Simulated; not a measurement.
# In2YbMg2, r2SCANh: a self-consistent calculation at fixed positions

Program: an electronic-structure code (development build), plane waves with its own PAW datasets. The cell is a known structure type with other elements put in, then strained and with its atoms displaced. It was generated, and needn't be a real material.

## Input

Lengths are in Å, energies in eV and positions fractional. Keys for the starting density, mixing and convergence are left out.

```yaml
crystal:
  lattice:
    - [4.650885, -0.022192, 0.118109]
    - [-2.344661, 3.979368, -0.186333]
    - [0.191514, -0.23831, 7.18893]
  atoms:
    - { symbol: In, position: [0.660981, 0.331551, 0.239949] }
    - { symbol: In, position: [0.329, 0.653473, 0.743847] }
    - { symbol: Yb, position: [0.984001, 0.992139, 0.010926] }
    - { symbol: Mg, position: [0.6786, 0.344987, 0.629145] }
    - { symbol: Mg, position: [0.321915, 0.654619, 0.365285] }
kpoints:
  mp_grid: { grid: [3, 3, 2], shift: [0, 0, 0] }
magnetization:
  spin_polarized: false
scf:
  occupations: { method: fermi_dirac }
hamiltonian:
  pseudopotentials: { kind: paw }
  xc: r2scanh
basis:
  ecutwfc: 500
```

## Result

The hybrid ran on the mesh above. Its free energy and density were then corrected to a 5×5×3 mesh, by adding the change that an r2SCAN run showed between the two meshes.

- Free energy: -28879.8501 eV per cell, -5775.9700 eV per atom (its zero depends on the PAW datasets)
- Valence electrons: 70
- k-points at the start of the run: 10
- Spin: not polarised

Electrons near each atom are the smooth valence density's integral over a sphere (radii in Å: In 1.40, Yb 1.40, Mg 1.40). The spheres may overlap, only waves up to 11 Å⁻¹ are summed, and the values aren't ionic charges.

| Atom | Electrons |
|---|---|
| In 1 | 11.65 |
| In 2 | 11.62 |
| Yb 3 | 22.01 |
| Mg 4 | 8.98 |
| Mg 5 | 8.99 |

Long-wave Fourier components of the smooth valence density, as its integral over the cell times exp(-iG·r), in electrons:

| h k l | d, Å | Re | Im |
|---|---|---|---|
| 0 0 1 | 7.170 | 9.85 | -1.73 |
| 1 -1 0 | 4.020 | 2.28 | 1.13 |
| 1 0 0 | 3.996 | 2.50 | 1.62 |
| 0 1 0 | 3.962 | 0.04 | 0.46 |
| 1 -1 1 | 3.629 | 17.4 | -0.65 |
| 0 0 2 | 3.585 | -0.78 | -4.31 |
| 0 1 -1 | 3.567 | 29.0 | 2.12 |
| 1 0 1 | 3.508 | 26.9 | 1.71 |
| 1 0 -1 | 3.473 | 17.1 | 3.01 |
| 1 -1 -1 | 3.396 | 27.6 | 1.20 |
| 0 1 1 | 3.376 | 18.0 | -1.47 |
| 1 -1 2 | 2.785 | 10.7 | -1.18 |
| 0 1 -2 | 2.748 | 34.8 | 2.08 |
| 1 0 2 | 2.684 | 34.9 | 0.77 |

This state isn't known to be the ground state.
